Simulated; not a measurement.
# KO6, r2SCAN: a self-consistent calculation at fixed positions

Program: an electronic-structure code (development build), plane waves with its own PAW datasets. The system is an isolated atom, molecule or cluster in a periodic box.

## Input

Lengths are in Å, energies in eV and positions fractional. Keys for the starting density, mixing and convergence are left out.

```yaml
crystal:
  lattice:
    - [15.858618, 0.0, 0.0]
    - [0.0, 15.858618, 0.0]
    - [0.0, 0.0, 15.858618]
  atoms:
    - { symbol: K, position: [0.5, 0.5, 0.5] }
    - { symbol: O, position: [0.646608913, 0.5, 0.5] }
    - { symbol: O, position: [0.5, 0.646608913, 0.5] }
    - { symbol: O, position: [0.353391087, 0.5, 0.5] }
    - { symbol: O, position: [0.5, 0.353391087, 0.5] }
    - { symbol: O, position: [0.5, 0.5, 0.646608913] }
    - { symbol: O, position: [0.5, 0.5, 0.353391087] }
kpoints:
  mp_grid: { grid: [1, 1, 1], shift: [0.0, 0.0, 0.0] }
magnetization:
  spin_polarized: true
scf:
  occupations: { method: fermi_dirac }
hamiltonian:
  pseudopotentials: { kind: paw }
  xc: r2scan
basis:
  ecutwfc: 500
```

## Result

- Free energy: -4924.3877 eV per cell, -703.4840 eV per atom (its zero depends on the PAW datasets)
- Energy extrapolated to zero smearing: -4924.3010 eV per cell
- Valence electrons: 45
- k-points at the start of the run: 1 (the crystal's symmetry wasn't imposed)
- Spin: collinear
- Total spin moment of the cell: about 11.0 μB

Electrons near each atom are the smooth valence density's integral over a sphere (radii in Å: K 1.40, O 0.95). The spheres may overlap, only waves up to 11 Å⁻¹ are summed, and the values aren't ionic charges. The spin moments are the program's own, from other spheres that don't overlap.

| Atom | Electrons | Spin moment, μB |
|---|---|---|
| K 1 | 8.09 | 0.12 |
| O 2 | 5.12 | 1.66 |
| O 3 | 5.12 | 1.66 |
| O 4 | 5.12 | 1.66 |
| O 5 | 5.12 | 1.66 |
| O 6 | 5.12 | 1.66 |
| O 7 | 5.12 | 1.66 |

Long-wave Fourier components of the smooth valence density, as its integral over the cell times exp(-iG·r), in electrons:

| h k l | d, Å | Re | Im |
|---|---|---|---|
| 0 0 1 | 15.859 | -39.6 | 0.00 |
| 0 1 0 | 15.859 | -39.6 | 0.00 |
| 1 0 0 | 15.859 | -39.6 | 0.00 |
| 0 1 1 | 11.214 | 34.3 | 0.00 |
| 0 1 -1 | 11.214 | 34.3 | 0.00 |
| 1 0 1 | 11.214 | 34.3 | 0.00 |
| 1 0 -1 | 11.214 | 34.3 | 0.00 |
| 1 1 0 | 11.214 | 34.3 | 0.00 |
| 1 -1 0 | 11.214 | 34.3 | 0.00 |
| 1 1 1 | 9.156 | -29.2 | 0.00 |
| 1 1 -1 | 9.156 | -29.2 | 0.00 |
| 1 -1 1 | 9.156 | -29.2 | 0.00 |
| 1 -1 -1 | 9.156 | -29.2 | 0.00 |
| 0 0 2 | 7.929 | 27.7 | 0.00 |

This state isn't known to be the ground state.
